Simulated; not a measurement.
# Hg2Gd2Cs2Se6, BLYP: a self-consistent calculation at fixed positions

Program: an electronic-structure code (development build), plane waves with its own PAW datasets. The cell is a known structure type with other elements put in, at an estimated volume. It was generated, and needn't be a real material.

## Input

Lengths are in Å, energies in eV and positions fractional. Keys for the starting density, mixing and convergence are left out.

```yaml
crystal:
  lattice:
    - [4.327162, 0.0, 0.0]
    - [2.163581, -7.849452, 0.0]
    - [0.0, 0.0, -11.214457]
  atoms:
    - { symbol: Hg, position: [0.45597, 0.08806, 0.75] }
    - { symbol: Hg, position: [0.54403, 0.91194, 0.25] }
    - { symbol: Gd, position: [0.0, 0.0, 0.0] }
    - { symbol: Gd, position: [0.0, 0.0, 0.5] }
    - { symbol: Cs, position: [0.74318, 0.51364, 0.75] }
    - { symbol: Cs, position: [0.25682, 0.48636, 0.25] }
    - { symbol: Se, position: [0.37525, 0.2495, 0.95087] }
    - { symbol: Se, position: [0.62475, 0.7505, 0.45087] }
    - { symbol: Se, position: [0.62475, 0.7505, 0.04913] }
    - { symbol: Se, position: [0.37525, 0.2495, 0.54913] }
    - { symbol: Se, position: [0.0619, 0.8762, 0.75] }
    - { symbol: Se, position: [0.9381, 0.1238, 0.25] }
kpoints:
  mp_grid: { grid: [4, 3, 2], shift: [0.5, 0.5, 0.5] }
magnetization:
  spin_polarized: false
scf:
  occupations: { method: fermi_dirac }
  lower_state_search: "off"
hamiltonian:
  pseudopotentials: { kind: paw }
  xc: blyp
basis:
  ecutwfc: 420
```

## Result

- Free energy: -90649.4934 eV per cell, -7554.1244 eV per atom (its zero depends on the PAW datasets)
- Energy extrapolated to zero smearing: -90649.1305 eV per cell
- Valence electrons: 190
- k-points at the start of the run: 6
- Spin: not polarised

Electrons near each atom are the smooth valence density's integral over a sphere (radii in Å: Hg 1.40, Gd 1.40, Cs 1.40, Se 1.40). The spheres may overlap, only waves up to 11 Å⁻¹ are summed, and the values aren't ionic charges.

| Atom | Electrons |
|---|---|
| Hg 1 | 18.69 |
| Hg 2 | 18.69 |
| Gd 3 | 15.75 |
| Gd 4 | 15.75 |
| Cs 5 | 6.70 |
| Cs 6 | 6.70 |
| Se 7 | 15.06 |
| Se 8 | 15.06 |
| Se 9 | 15.06 |
| Se 10 | 15.06 |
| Se 11 | 15.08 |
| Se 12 | 15.08 |

Long-wave Fourier components of the smooth valence density, as its integral over the cell times exp(-iG·r), in electrons:

| h k l | d, Å | Re | Im |
|---|---|---|---|
| 0 1 0 | 7.849 | 70.7 | 0.00 |
| 0 1 1 | 6.431 | 14.8 | 0.00 |
| 0 1 -1 | 6.431 | -14.8 | 0.00 |
| 0 0 2 | 5.607 | 0.93 | 0.00 |
| 0 1 2 | 4.563 | -8.18 | 0.00 |
| 0 1 -2 | 4.563 | -8.18 | 0.00 |
| 1 0 0 | 4.172 | -16.6 | 0.00 |
| 1 1 0 | 4.172 | -16.6 | 0.00 |
| 0 2 0 | 3.925 | -2.62 | 0.00 |
| 1 0 1 | 3.910 | 19.5 | 0.00 |
| 1 0 -1 | 3.910 | -19.5 | 0.00 |
| 1 1 1 | 3.910 | -19.5 | 0.00 |
| 1 1 -1 | 3.910 | 19.5 | 0.00 |
| 0 2 1 | 3.704 | 2.67 | 0.00 |

This state isn't known to be the ground state.
